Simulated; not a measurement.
# MgCN2, a composed functional: a self-consistent calculation at fixed positions

Program: an electronic-structure code (development build), plane waves with its own PAW datasets. The cell is a known structure type with other elements put in, at an estimated volume. It was generated, and needn't be a real material.

## Input

Lengths are in Å, energies in eV and positions fractional. Keys for the starting density, mixing and convergence are left out.

```yaml
crystal:
  lattice:
    - [3.392434, 0.0, 0.0]
    - [-1.696217, 2.937941, 0.0]
    - [-1.696217, 0.979314, 4.830877]
  atoms:
    - { symbol: Mg, position: [0.0, 0.0, 0.0001] }
    - { symbol: C, position: [0.5, 0.5, 0.5] }
    - { symbol: "N", position: [0.5855, 0.4145, 0.7565] }
    - { symbol: "N", position: [0.4145, 0.5855, 0.2435] }
kpoints:
  mp_grid: { grid: [6, 6, 4], shift: [0.0, 0.0, 0.5] }
magnetization:
  spin_polarized: false
scf:
  occupations: { method: fermi_dirac }
  lower_state_search: "off"
hamiltonian:
  pseudopotentials: { kind: paw }
  xc: { exchange: { rpbe: 0.66, pbe: 0.34 }, correlation: lyp }
basis:
  ecutwfc: 420
```

## Result

- Free energy: -2952.1332 eV per cell, -738.0333 eV per atom (its zero depends on the PAW datasets)
- Energy extrapolated to zero smearing: -2952.1332 eV per cell
- Valence electrons: 24
- k-points at the start of the run: 42
- Spin: not polarised

Electrons near each atom are the smooth valence density's integral over a sphere (radii in Å: Mg 1.40, C 1.06, N 1.02). The spheres may overlap, only waves up to 11 Å⁻¹ are summed, and the values aren't ionic charges.

| Atom | Electrons |
|---|---|
| Mg 1 | 9.02 |
| C 2 | 5.16 |
| N 3 | 5.36 |
| N 4 | 5.36 |

Long-wave Fourier components of the smooth valence density, as its integral over the cell times exp(-iG·r), in electrons:

| h k l | d, Å | Re | Im |
|---|---|---|---|
| 0 0 1 | 4.831 | 5.71 | -0.01 |
| 0 1 0 | 2.879 | -0.90 | 0.00 |
| 1 0 0 | 2.879 | -0.90 | 0.00 |
| 1 -1 -1 | 2.879 | -0.90 | 0.00 |
| 0 1 1 | 2.723 | 11.7 | 0.00 |
| 1 0 -1 | 2.723 | 11.7 | 0.00 |
| 1 -1 0 | 2.723 | 11.7 | 0.00 |
| 0 0 2 | 2.415 | 2.33 | -0.01 |
| 0 1 -1 | 2.282 | 4.84 | 0.00 |
| 1 0 1 | 2.282 | 4.84 | 0.00 |
| 1 -1 -2 | 2.282 | 4.84 | 0.01 |
| 0 1 2 | 2.063 | 8.70 | -0.01 |
| 1 0 -2 | 2.063 | 8.70 | 0.01 |
| 1 -1 1 | 2.063 | 8.70 | 0.00 |

This state isn't known to be the ground state.
